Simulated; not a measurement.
# SiN, r2SCAN: a self-consistent calculation at fixed positions

Program: an electronic-structure code (development build), plane waves with its own PAW datasets. The cell is a known structure type with other elements put in, at an estimated volume. It was generated, and needn't be a real material.

## Input

Lengths are in Å, energies in eV and positions fractional. Keys for the starting density, mixing and convergence are left out.

```yaml
crystal:
  lattice:
    - [0.0, 1.991303, 1.991303]
    - [1.991303, 0.0, 1.991303]
    - [1.991303, 1.991303, 0.0]
  atoms:
    - { symbol: Si, position: [0.5, 0.5, 0.5] }
    - { symbol: "N", position: [0.0, 0.0, 0.0] }
kpoints:
  mp_grid: { grid: [8, 8, 8], shift: [0.0, 0.0, 0.0] }
magnetization:
  spin_polarized: false
scf:
  occupations: { method: gaussian, width: 0.0599 }
  lower_state_search: "off"
hamiltonian:
  pseudopotentials: { kind: paw }
  xc: r2scan
basis:
  ecutwfc: 500
```

## Result

- Free energy: -1022.3424 eV per cell, -511.1712 eV per atom (its zero depends on the PAW datasets)
- Energy extrapolated to zero smearing: -1022.3422 eV per cell
- Valence electrons: 9
- k-points at the start of the run: 29
- Spin: not polarised

Electrons near each atom are the smooth valence density's integral over a sphere (radii in Å: Si 1.40, N 1.02). The spheres may overlap, only waves up to 11 Å⁻¹ are summed, and the values aren't ionic charges.

| Atom | Electrons |
|---|---|
| Si 1 | 4.72 |
| N 2 | 5.27 |

Long-wave Fourier components of the smooth valence density, as its integral over the cell times exp(-iG·r), in electrons:

| h k l | d, Å | Re | Im |
|---|---|---|---|
| 0 0 1 | 2.299 | 2.27 | 0.00 |
| 0 1 0 | 2.299 | 2.27 | 0.00 |
| 1 0 0 | 2.299 | 2.27 | 0.00 |
| 1 1 1 | 2.299 | 2.27 | 0.00 |
| 0 1 1 | 1.991 | 2.20 | 0.00 |
| 1 0 1 | 1.991 | 2.20 | 0.00 |
| 1 1 0 | 1.991 | 2.20 | 0.00 |
| 0 1 -1 | 1.408 | 0.63 | 0.00 |
| 1 0 -1 | 1.408 | 0.63 | 0.00 |
| 1 1 2 | 1.408 | 0.63 | 0.00 |
| 1 2 1 | 1.408 | 0.63 | 0.00 |
| 1 -1 0 | 1.408 | 0.63 | 0.00 |
| 2 1 1 | 1.408 | 0.63 | 0.00 |
| 0 1 2 | 1.201 | 0.55 | 0.00 |

This state isn't known to be the ground state.
